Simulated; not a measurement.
# C4O4, PBE: a self-consistent calculation at fixed positions

Program: an electronic-structure code (development build), plane waves with its own PAW datasets. The cell is strained, with displaced atoms. It was generated, and needn't be a real material.

## Input

Lengths are in Å, energies in eV and positions fractional. Keys for the starting density, mixing and convergence are left out.

```yaml
crystal:
  lattice:
    - [5.60691189, 0.04431467, -0.19511791]
    - [0.04431467, 5.60276059, -0.15102521]
    - [-0.19511791, -0.15102521, 5.58209795]
  atoms:
    - { symbol: C, position: [0.95880559, 0.95523924, 0.9562651] }
    - { symbol: C, position: [0.54322655, 0.03834153, 0.45957577] }
    - { symbol: C, position: [0.46802976, 0.54528742, 0.03902704] }
    - { symbol: C, position: [0.04973636, 0.4578582, 0.53957924] }
    - { symbol: O, position: [0.06634254, 0.06141711, 0.06641628] }
    - { symbol: O, position: [0.43066678, 0.94034092, 0.56486402] }
    - { symbol: O, position: [0.5786263, 0.43093648, 0.93242912] }
    - { symbol: O, position: [0.93200088, 0.57205444, 0.44103507] }
kpoints:
  mp_grid: { grid: [3, 3, 3], shift: [0.0, 0.0, 0.0] }
magnetization:
  spin_polarized: false
scf:
  occupations: { method: fermi_dirac }
  lower_state_search: "off"
hamiltonian:
  pseudopotentials: { kind: paw }
  xc: pbe
basis:
  ecutwfc: 420
```

## Result

- Free energy: -3264.2998 eV per cell, -408.0375 eV per atom (its zero depends on the PAW datasets)
- Energy extrapolated to zero smearing: -3264.2998 eV per cell
- Valence electrons: 40
- k-points at the start of the run: 14
- Spin: not polarised

Electrons near each atom are the smooth valence density's integral over a sphere (radii in Å: C 1.06, O 0.95). The spheres may overlap, only waves up to 11 Å⁻¹ are summed, and the values aren't ionic charges.

| Atom | Electrons |
|---|---|
| C 1 | 5.49 |
| C 2 | 5.10 |
| C 3 | 5.09 |
| C 4 | 5.17 |
| O 5 | 6.26 |
| O 6 | 6.12 |
| O 7 | 6.12 |
| O 8 | 6.14 |

Long-wave Fourier components of the smooth valence density, as its integral over the cell times exp(-iG·r), in electrons:

| h k l | d, Å | Re | Im |
|---|---|---|---|
| 1 0 0 | 5.596 | 0.12 | 0.40 |
| 0 1 0 | 5.596 | 0.33 | 0.24 |
| 0 0 1 | 5.566 | -0.16 | 0.32 |
| 1 0 -1 | 4.090 | 0.22 | 4.77 |
| 0 1 -1 | 4.056 | -0.16 | -4.05 |
| 1 1 0 | 3.983 | -0.04 | -4.45 |
| 1 -1 0 | 3.932 | -0.01 | -5.22 |
| 0 1 1 | 3.845 | 0.15 | -4.46 |
| 1 0 1 | 3.817 | -0.07 | -3.56 |
| 1 1 -1 | 3.381 | 23.2 | -1.38 |
| 1 -1 -1 | 3.228 | 21.5 | 0.84 |
| 1 -1 1 | 3.195 | 21.9 | -1.29 |
| 1 1 1 | 3.114 | 21.9 | 0.20 |
| 2 0 0 | 2.798 | 17.2 | -0.65 |

This state isn't known to be the ground state.
